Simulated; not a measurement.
# Li4Fe4O8, PBE +U: a self-consistent calculation at fixed positions

Program: an electronic-structure code (development build), plane waves with its own PAW datasets. The cell is a known structure type with other elements put in, at an estimated volume. It was generated, and needn't be a real material.

## Input

Lengths are in Å, energies in eV and positions fractional. Keys for the starting density, mixing and convergence are left out.

```yaml
crystal:
  lattice:
    - [2.79066748, 5.73062248, 0.0]
    - [2.79066748, -5.73062248, 0.0]
    - [0.0, 0.0, 4.55424217]
  atoms:
    - { symbol: Li, position: [0.25, 0.75, 0.0] }
    - { symbol: Li, position: [0.75, 0.25, 0.0] }
    - { symbol: Li, position: [0.125, 0.375, 0.5] }
    - { symbol: Li, position: [0.625, 0.875, 0.5] }
    - { symbol: Fe, position: [0.0, 0.0, 0.0], spin: 4.0 }
    - { symbol: Fe, position: [0.5, 0.5, 0.0], spin: 4.0 }
    - { symbol: Fe, position: [0.375, 0.125, 0.5], spin: 4.0 }
    - { symbol: Fe, position: [0.875, 0.625, 0.5], spin: 4.0 }
    - { symbol: O, position: [0.23, 0.77, 0.5] }
    - { symbol: O, position: [0.73, 0.27, 0.5] }
    - { symbol: O, position: [0.355, 0.145, 0.0] }
    - { symbol: O, position: [0.855, 0.645, 0.0] }
    - { symbol: O, position: [0.145, 0.355, 0.0] }
    - { symbol: O, position: [0.645, 0.855, 0.0] }
    - { symbol: O, position: [0.02, 0.98, 0.5] }
    - { symbol: O, position: [0.52, 0.48, 0.5] }
kpoints:
  mp_grid: { grid: [4, 4, 4], shift: [0.5, 0.5, 0.5] }
magnetization:
  spin_polarized: true
scf:
  occupations: { method: fermi_dirac }
  lower_state_search: full
hamiltonian:
  pseudopotentials: { kind: paw }
  xc: pbe
  hubbard: { projectors: atomic, sites: [{ species: Fe, l: d, u_eff: 3.34 }] }
basis:
  ecutwfc: 420
```

## Result

- Free energy: -23276.0944 eV per cell, -1454.7559 eV per atom (its zero depends on the PAW datasets)
- Energy extrapolated to zero smearing: -23276.0918 eV per cell
- Valence electrons: 124
- k-points at the start of the run: 32 (the crystal's symmetry wasn't imposed)
- Spin: collinear
- Total spin moment of the cell: about 0.0 μB

Electrons near each atom are the smooth valence density's integral over a sphere (radii in Å: Li 1.40, Fe 1.40, O 0.95). The spheres may overlap, only waves up to 11 Å⁻¹ are summed, and the values aren't ionic charges. The spin moments are the program's own, from other spheres that don't overlap.

| Atom | Electrons | Spin moment, μB |
|---|---|---|
| Li 1 | 3.02 | 0.00 |
| Li 2 | 3.02 | 0.00 |
| Li 3 | 3.02 | 0.00 |
| Li 4 | 3.02 | 0.00 |
| Fe 5 | 16.89 | -2.43 |
| Fe 6 | 16.89 | 2.43 |
| Fe 7 | 16.90 | 2.43 |
| Fe 8 | 16.90 | -2.43 |
| O 9 | 5.75 | -0.06 |
| O 10 | 5.75 | 0.06 |
| O 11 | 5.79 | 0.12 |
| O 12 | 5.79 | -0.12 |
| O 13 | 5.76 | -0.05 |
| O 14 | 5.76 | 0.05 |
| O 15 | 5.78 | -0.04 |
| O 16 | 5.78 | 0.04 |

Long-wave Fourier components of the smooth valence density, as the integral over the cell of the density times exp(-iG·r), in electrons:

| h k l | d, Å | Re | Im |
|---|---|---|---|
| 1 -1 0 | 5.731 | 29.0 | -29.0 |
| 1 -1 1 | 3.565 | 25.4 | 25.4 |
| 1 -1 -1 | 3.565 | 25.4 | 25.4 |
| 2 -2 0 | 2.865 | -0.03 | 0.05 |
| 0 2 0 | 2.509 | 13.1 | -13.0 |
| 2 0 0 | 2.509 | 13.0 | 13.1 |
| 2 -2 1 | 2.425 | 19.3 | 0.00 |
| 2 -2 -1 | 2.425 | 19.3 | 0.00 |
| 1 1 1 | 2.380 | 15.8 | 0.00 |
| 1 1 -1 | 2.380 | 15.8 | 0.00 |
| 0 0 2 | 2.277 | 72.0 | 0.00 |
| 0 2 1 | 2.198 | 11.9 | 11.8 |
| 0 2 -1 | 2.198 | 11.9 | 11.8 |
| 2 0 1 | 2.198 | 11.8 | -11.9 |

This state isn't known to be the ground state.
